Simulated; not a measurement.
# Hf2Ni4Sn2, PBE: a self-consistent calculation at fixed positions

Program: an electronic-structure code (development build), plane waves with its own PAW datasets. The cell is strained, with displaced atoms. It was generated, and needn't be a real material.

## Input

Lengths are in Å, energies in eV and positions fractional. Keys for the starting density, mixing and convergence are left out.

```yaml
crystal:
  lattice:
    - [-3.244314, 0.035163, 3.24013]
    - [3.167333, -0.001802, 3.163149]
    - [-0.036965, 6.361293, 0.033361]
  atoms:
    - { symbol: Hf, position: [0.986762, 0.034529, 0.490007] }
    - { symbol: Hf, position: [0.527439, 0.498495, 0.98559] }
    - { symbol: Ni, position: [0.987731, 0.488114, 0.232475] }
    - { symbol: Ni, position: [0.436842, 0.97892, 0.766031] }
    - { symbol: Ni, position: [0.008482, 0.516286, 0.762743] }
    - { symbol: Ni, position: [0.597922, 0.01392, 0.2663] }
    - { symbol: Sn, position: [0.017089, 0.038407, 0.00782] }
    - { symbol: Sn, position: [0.536791, 0.509554, 0.532552] }
kpoints:
  mp_grid: { grid: [4, 4, 3], shift: [0.5, 0.0, 0.5] }
magnetization:
  spin_polarized: false
scf:
  occupations: { method: fermi_dirac }
  lower_state_search: "off"
hamiltonian:
  pseudopotentials: { kind: paw }
  xc: pbe
basis:
  ecutwfc: 420
```

## Result

- Free energy: -66852.5402 eV per cell, -8356.5675 eV per atom (its zero depends on the PAW datasets)
- Energy extrapolated to zero smearing: -66852.4662 eV per cell
- Valence electrons: 152
- k-points at the start of the run: 24
- Spin: not polarised

Electrons near each atom are the smooth valence density's integral over a sphere (radii in Å: Hf 1.40, Ni 1.38, Sn 1.40). The spheres may overlap, only waves up to 11 Å⁻¹ are summed, and the values aren't ionic charges.

| Atom | Electrons |
|---|---|
| Hf 1 | 24.08 |
| Hf 2 | 24.03 |
| Ni 3 | 17.74 |
| Ni 4 | 17.80 |
| Ni 5 | 17.77 |
| Ni 6 | 17.85 |
| Sn 7 | 12.55 |
| Sn 8 | 12.41 |

Long-wave Fourier components of the smooth valence density, as the integral over the cell of the density times exp(-iG·r), in electrons:

| h k l | d, Å | Re | Im |
|---|---|---|---|
| 0 0 1 | 6.361 | 3.37 | 2.58 |
| 1 0 0 | 4.585 | 4.55 | 10.2 |
| 0 1 0 | 4.476 | -0.88 | -5.56 |
| 1 0 1 | 3.747 | -1.83 | -9.79 |
| 1 0 -1 | 3.692 | -32.9 | 4.00 |
| 0 1 -1 | 3.662 | -16.4 | 6.94 |
| 0 1 1 | 3.659 | -29.1 | -3.92 |
| 1 -1 0 | 3.205 | -1.77 | 4.49 |
| 1 1 0 | 3.201 | 1.45 | -8.78 |
| 0 0 2 | 3.180 | -3.07 | 6.17 |
| 1 -1 1 | 2.875 | 9.77 | -6.50 |
| 1 1 1 | 2.871 | 9.00 | -2.36 |
| 1 -1 -1 | 2.849 | -13.7 | -7.06 |
| 1 1 -1 | 2.848 | -14.4 | -2.83 |

This state isn't known to be the ground state. Spin polarisation was switched off, and a magnetic state may lie much lower.
